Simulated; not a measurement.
# CdCs, r2SCAN with spin-orbit coupling: a self-consistent calculation at fixed positions

Program: an electronic-structure code (development build), plane waves with its own PAW datasets. The cell is a known structure type with other elements put in, at an estimated volume. It was generated, and needn't be a real material.

## Input

Lengths are in Å, energies in eV and positions fractional. Keys for the starting density, mixing and convergence are left out.

```yaml
crystal:
  lattice:
    - [0.0, 3.256648, 3.256648]
    - [3.256648, 0.0, 3.256648]
    - [3.256648, 3.256648, 0.0]
  atoms:
    - { symbol: Cd, position: [0.0, 0.0, 0.0] }
    - { symbol: Cs, position: [0.5, 0.5, 0.5] }
kpoints:
  mp_grid: { grid: [5, 5, 5], shift: [0.0, 0.0, 0.0] }
magnetization:
  noncollinear: true
  spin_orbit: true
scf:
  occupations: { method: fermi_dirac }
hamiltonian:
  pseudopotentials: { kind: paw_fr }
  xc: r2scan
basis:
  ecutwfc: 500
```

## Result

- Free energy: -13931.7785 eV per cell, -6965.8893 eV per atom (its zero depends on the PAW datasets)
- Energy extrapolated to zero smearing: -13931.7568 eV per cell
- Valence electrons: 29
- k-points at the start of the run: 10
- Spin: spinor wavefunctions, with every site's spin moment under 0.01 μB

Electrons near each atom are the smooth valence density's integral over a sphere (radii in Å: Cd 1.40, Cs 1.40). The spheres may overlap, only waves up to 11 Å⁻¹ are summed, and the values aren't ionic charges.

| Atom | Electrons |
|---|---|
| Cd 1 | 18.83 |
| Cs 2 | 6.75 |

Long-wave Fourier components of the smooth valence density, as its integral over the cell times exp(-iG·r), in electrons:

| h k l | d, Å | Re | Im |
|---|---|---|---|
| 0 0 1 | 3.760 | 11.1 | 0.00 |
| 0 1 0 | 3.760 | 11.1 | 0.00 |
| 1 0 0 | 3.760 | 11.1 | 0.00 |
| 1 1 1 | 3.760 | 11.1 | 0.00 |
| 0 1 1 | 3.257 | 17.7 | 0.00 |
| 1 0 1 | 3.257 | 17.7 | 0.00 |
| 1 1 0 | 3.257 | 17.7 | 0.00 |
| 0 1 -1 | 2.303 | 12.2 | 0.00 |
| 1 0 -1 | 2.303 | 12.2 | 0.00 |
| 1 1 2 | 2.303 | 12.2 | 0.00 |
| 1 2 1 | 2.303 | 12.2 | 0.00 |
| 1 -1 0 | 2.303 | 12.2 | 0.00 |
| 2 1 1 | 2.303 | 12.2 | 0.00 |
| 0 1 2 | 1.964 | 8.48 | 0.00 |

This state isn't known to be the ground state.
